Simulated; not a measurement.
# AgMg2Pr, PBE: a self-consistent calculation at fixed positions

Program: an electronic-structure code (development build), plane waves with its own PAW datasets. The cell is strained, with displaced atoms. It was generated, and needn't be a real material.

## Input

Lengths are in Å, energies in eV and positions fractional. Keys for the starting density, mixing and convergence are left out.

```yaml
crystal:
  lattice:
    - [-0.014202, 3.558227, 3.586105]
    - [3.579417, -0.011976, 3.583879]
    - [3.560561, 3.537145, 0.006881]
  atoms:
    - { symbol: Ag, position: [0.037914, 0.02185, 0.930197] }
    - { symbol: Mg, position: [0.36185, 0.235352, 0.259488] }
    - { symbol: Mg, position: [0.685185, 0.761919, 0.812808] }
    - { symbol: Pr, position: [0.556011, 0.493382, 0.489144] }
kpoints:
  mp_grid: { grid: [4, 4, 5], shift: [0.0, 0.0, 0.0] }
magnetization:
  spin_polarized: false
scf:
  occupations: { method: fermi_dirac }
  lower_state_search: "off"
hamiltonian:
  pseudopotentials: { kind: paw }
  xc: pbe
basis:
  ecutwfc: 420
```

## Result

- Free energy: -18371.7021 eV per cell, -4592.9255 eV per atom (its zero depends on the PAW datasets)
- Energy extrapolated to zero smearing: -18371.4431 eV per cell
- Valence electrons: 52
- k-points at the start of the run: 42
- Spin: not polarised

Electrons near each atom are the smooth valence density's integral over a sphere (radii in Å: Ag 1.40, Mg 1.40, Pr 1.40). The spheres may overlap, only waves up to 11 Å⁻¹ are summed, and the values aren't ionic charges.

| Atom | Electrons |
|---|---|
| Ag 1 | 18.05 |
| Mg 2 | 9.08 |
| Mg 3 | 9.10 |
| Pr 4 | 10.54 |

Long-wave Fourier components of the smooth valence density, as its integral over the cell times exp(-iG·r), in electrons:

| h k l | d, Å | Re | Im |
|---|---|---|---|
| 1 0 0 | 4.138 | -1.21 | 0.44 |
| 0 1 0 | 4.134 | 8.41 | -2.40 |
| 1 1 1 | 4.116 | 11.9 | 1.11 |
| 0 0 1 | 4.105 | 8.42 | 5.28 |
| 1 1 0 | 3.582 | 6.28 | -5.42 |
| 0 1 1 | 3.577 | 5.93 | 8.19 |
| 1 0 1 | 3.554 | 7.26 | 6.07 |
| 1 -1 0 | 2.533 | 25.1 | -4.37 |
| 1 2 1 | 2.533 | 26.9 | -6.10 |
| 1 0 -1 | 2.529 | 22.1 | -7.78 |
| 2 1 1 | 2.526 | 21.6 | -8.44 |
| 0 1 -1 | 2.519 | 25.8 | -3.00 |
| 1 1 2 | 2.509 | 24.1 | -2.70 |
| 0 2 1 | 2.162 | 2.15 | 1.85 |

This state isn't known to be the ground state.
